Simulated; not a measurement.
# Ni2O2, r2SCAN: a self-consistent calculation at fixed positions

Program: an electronic-structure code (development build), plane waves with its own PAW datasets. The cell is a known structure type with other elements put in, at an estimated volume. It was generated, and needn't be a real material.

## Input

Lengths are in Å, energies in eV and positions fractional. Keys for the starting density, mixing and convergence are left out.

```yaml
crystal:
  lattice:
    - [4.17704893, 2.08852446, 2.08852446]
    - [2.08852446, 4.17704893, 2.08852446]
    - [2.08852446, 2.08852446, 4.17704893]
  atoms:
    - { symbol: Ni, position: [0.0, 0.0, 0.0], spin: 2.0 }
    - { symbol: Ni, position: [0.5, 0.5, 0.5], spin: -2.0 }
    - { symbol: O, position: [0.25, 0.25, 0.25] }
    - { symbol: O, position: [0.75, 0.75, 0.75] }
kpoints:
  mp_grid: { grid: [7, 7, 7], shift: [0.0, 0.0, 0.0] }
magnetization:
  spin_polarized: true
scf:
  occupations: { method: fermi_dirac, width: 0.0753 }
hamiltonian:
  pseudopotentials: { kind: paw }
  xc: r2scan
basis:
  ecutwfc: 500
```

## Result

- Free energy: -12827.2133 eV per cell, -3206.8033 eV per atom (its zero depends on the PAW datasets)
- Energy extrapolated to zero smearing: -12827.2133 eV per cell
- Valence electrons: 48
- k-points at the start of the run: 44
- Spin: collinear
- Total spin moment of the cell: about 0.0 μB

Electrons near each atom are the smooth valence density's integral over a sphere (radii in Å: Ni 1.38, O 0.95). The spheres may overlap, only waves up to 11 Å⁻¹ are summed, and the values aren't ionic charges. The spin moments are the program's own, from other spheres that don't overlap.

| Atom | Electrons | Spin moment, μB |
|---|---|---|
| Ni 1 | 17.65 | 1.58 |
| Ni 2 | 17.65 | -1.58 |
| O 3 | 5.74 | 0.00 |
| O 4 | 5.74 | 0.00 |

Long-wave Fourier components of the smooth valence density, as its integral over the cell times exp(-iG·r), in electrons:

| h k l | d, Å | Re | Im |
|---|---|---|---|
| 1 1 0 | 2.412 | 16.5 | 0.00 |
| 0 1 1 | 2.412 | 16.5 | 0.00 |
| 1 0 1 | 2.412 | 16.5 | 0.00 |
| 2 2 2 | 2.412 | 16.5 | 0.00 |
| 1 2 1 | 2.088 | 28.1 | 0.00 |
| 2 1 1 | 2.088 | 28.1 | 0.00 |
| 1 1 2 | 2.088 | 28.1 | 0.00 |
| 0 1 -1 | 1.477 | 18.9 | 0.00 |
| 1 0 -1 | 1.477 | 18.9 | 0.00 |
| 1 -1 0 | 1.477 | 18.9 | 0.00 |
| 3 3 2 | 1.477 | 18.9 | 0.00 |
| 2 3 3 | 1.477 | 18.9 | 0.00 |
| 3 2 3 | 1.477 | 18.9 | 0.00 |
| 0 2 0 | 1.259 | 10.1 | 0.00 |

This state isn't known to be the ground state.
